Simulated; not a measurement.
# C4H8Br4F4, r2SCAN: a self-consistent calculation at fixed positions

Program: an electronic-structure code (development build), plane waves with its own PAW datasets. The cell is a crystal's, with a point defect. It was generated, and needn't be a real material.

## Input

Lengths are in Å, energies in eV and positions fractional. Keys for the starting density, mixing and convergence are left out.

```yaml
crystal:
  lattice:
    - [7.111401, -0.037801, 0.099335]
    - [-0.046335, 8.768891, -0.238344]
    - [-1.578199, -0.12827, 4.917278]
  atoms:
    - { symbol: C, position: [0.19821, 0.442697, 0.367511] }
    - { symbol: C, position: [0.213681, 0.946099, 0.352453] }
    - { symbol: C, position: [0.794115, 0.189415, 0.657834] }
    - { symbol: C, position: [0.808444, 0.673944, 0.617805] }
    - { symbol: H, position: [0.142524, 0.307468, 0.279083] }
    - { symbol: Br, position: [0.138711, 0.807635, 0.28778] }
    - { symbol: H, position: [0.845346, 0.048439, 0.714879] }
    - { symbol: H, position: [0.859363, 0.567286, 0.702782] }
    - { symbol: H, position: [0.271073, 0.442601, 0.559859] }
    - { symbol: H, position: [0.282232, 0.952922, 0.565363] }
    - { symbol: H, position: [0.726259, 0.202775, 0.428996] }
    - { symbol: H, position: [0.733565, 0.703412, 0.422852] }
    - { symbol: Br, position: [0.365332, 0.500745, 0.176637] }
    - { symbol: H, position: [0.366907, 0.99098, 0.147683] }
    - { symbol: Br, position: [0.61966, 0.259846, 0.829243] }
    - { symbol: Br, position: [0.630464, 0.740827, 0.822971] }
    - { symbol: F, position: [0.017967, 0.008959, 0.272701] }
    - { symbol: F, position: [0.016121, 0.522483, 0.27698] }
    - { symbol: F, position: [0.99548, 0.271875, 0.769457] }
    - { symbol: F, position: [0.982905, 0.770296, 0.725584] }
kpoints:
  mp_grid: { grid: [3, 2, 4], shift: [0.0, 0.5, 0.0] }
magnetization:
  spin_polarized: false
scf:
  occupations: { method: fermi_dirac }
  lower_state_search: "off"
hamiltonian:
  pseudopotentials: { kind: paw }
  xc: r2scan
total_charge: 1
basis:
  ecutwfc: 500
```

## Result

- Free energy: -15526.9776 eV per cell, -776.3489 eV per atom (its zero depends on the PAW datasets)
- Energy extrapolated to zero smearing: -15526.8693 eV per cell
- Valence electrons: 79
- k-points at the start of the run: 12
- Spin: not polarised

Electrons near each atom are the smooth valence density's integral over a sphere (radii in Å: C 1.06, H 0.66, Br 1.40, F 0.96). The spheres may overlap, only waves up to 11 Å⁻¹ are summed, and the values aren't ionic charges.

| Atom | Electrons |
|---|---|
| C 1 | 4.49 |
| C 2 | 5.19 |
| C 3 | 4.09 |
| C 4 | 4.46 |
| H 5 | 0.69 |
| Br 6 | 7.57 |
| H 7 | 0.65 |
| H 8 | 0.89 |
| H 9 | 1.03 |
| H 10 | 0.89 |
| H 11 | 0.79 |
| H 12 | 0.94 |
| Br 13 | 6.26 |
| H 14 | 0.46 |
| Br 15 | 6.27 |
| Br 16 | 6.17 |
| F 17 | 6.82 |
| F 18 | 6.77 |
| F 19 | 6.69 |
| F 20 | 6.78 |

Long-wave Fourier components of the smooth valence density, as its integral over the cell times exp(-iG·r), in electrons:

| h k l | d, Å | Re | Im |
|---|---|---|---|
| 0 1 0 | 8.759 | -4.53 | 5.31 |
| 1 0 0 | 6.800 | 22.8 | -0.97 |
| 1 -1 0 | 5.441 | 1.31 | -1.96 |
| 1 1 0 | 5.303 | 6.09 | 4.82 |
| 0 0 1 | 4.933 | -7.66 | -0.33 |
| 1 0 -1 | 4.701 | 15.0 | 7.19 |
| 0 1 -1 | 4.402 | -5.98 | -4.53 |
| 0 2 0 | 4.379 | -5.76 | 2.68 |
| 1 1 -1 | 4.202 | -2.37 | 4.78 |
| 0 1 1 | 4.201 | 2.67 | -1.60 |
| 1 -1 -1 | 4.085 | 2.38 | 3.63 |
| 1 -2 0 | 3.727 | -10.5 | -18.5 |
| 1 2 0 | 3.638 | 12.1 | -14.6 |
| 1 0 1 | 3.531 | -27.8 | -2.08 |

This state isn't known to be the ground state.
